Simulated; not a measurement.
# In3Dy3Pt3, a composed functional: a self-consistent calculation at fixed positions

Program: an electronic-structure code (development build), plane waves with its own PAW datasets. The cell is strained, with displaced atoms. It was generated, and needn't be a real material.

## Input

Lengths are in Å, energies in eV and positions fractional. Keys for the starting density, mixing and convergence are left out.

```yaml
crystal:
  lattice:
    - [3.706369, 6.555711, 0.026833]
    - [-3.865959, 6.647851, 0.002644]
    - [0.012286, 0.008644, 3.844969]
  atoms:
    - { symbol: In, position: [0.246101, 0.765058, 0.975216] }
    - { symbol: In, position: [0.765758, 0.993384, 0.018125] }
    - { symbol: In, position: [0.992641, 0.244063, 0.009157] }
    - { symbol: Dy, position: [0.606687, 0.404486, 0.529912] }
    - { symbol: Dy, position: [0.415252, 0.990344, 0.499577] }
    - { symbol: Dy, position: [0.997723, 0.586133, 0.441429] }
    - { symbol: Pt, position: [0.325078, 0.323102, 0.992688] }
    - { symbol: Pt, position: [0.673387, 0.659834, 0.019335] }
    - { symbol: Pt, position: [0.020802, 0.993848, 0.474624] }
kpoints:
  mp_grid: { grid: [3, 3, 5], shift: [0.5, 0.0, 0.5] }
magnetization:
  spin_polarized: false
scf:
  occupations: { method: fermi_dirac }
  lower_state_search: standard
hamiltonian:
  pseudopotentials: { kind: paw }
  xc: { exchange: r2scan, correlation: pbe }
basis:
  ecutwfc: 500
```

## Result

- Free energy: -86283.2803 eV per cell, -9587.0311 eV per atom (its zero depends on the PAW datasets)
- Energy extrapolated to zero smearing: -86282.8356 eV per cell
- Valence electrons: 153
- k-points at the start of the run: 23
- Spin: not polarised

Electrons near each atom are the smooth valence density's integral over a sphere (radii in Å: In 1.40, Dy 1.40, Pt 1.40). The spheres may overlap, only waves up to 11 Å⁻¹ are summed, and the values aren't ionic charges.

| Atom | Electrons |
|---|---|
| In 1 | 11.69 |
| In 2 | 11.62 |
| In 3 | 11.71 |
| Dy 4 | 17.82 |
| Dy 5 | 17.85 |
| Dy 6 | 17.87 |
| Pt 7 | 17.04 |
| Pt 8 | 17.12 |
| Pt 9 | 17.36 |

Long-wave Fourier components of the smooth valence density, as the integral over the cell of the density times exp(-iG·r), in electrons:

| h k l | d, Å | Re | Im |
|---|---|---|---|
| 0 1 0 | 6.637 | 1.02 | 0.39 |
| 1 1 0 | 6.600 | -1.06 | -5.55 |
| 1 0 0 | 6.500 | 2.48 | 0.56 |
| 1 2 0 | 3.845 | 14.7 | -9.93 |
| 0 0 1 | 3.845 | -2.20 | -5.85 |
| 1 -1 0 | 3.785 | 10.2 | -14.8 |
| 2 1 0 | 3.765 | 13.3 | 12.3 |
| 0 1 -1 | 3.332 | -10.1 | -0.60 |
| 1 1 1 | 3.329 | -5.47 | 8.41 |
| 0 1 1 | 3.322 | -2.00 | -0.92 |
| 1 0 1 | 3.321 | -1.76 | -8.54 |
| 0 2 0 | 3.318 | 16.1 | 3.51 |
| 1 1 -1 | 3.316 | -7.99 | -4.47 |
| 2 2 0 | 3.300 | 19.2 | -5.99 |

This state isn't known to be the ground state. Spin polarisation was switched off, and a magnetic state may lie much lower.
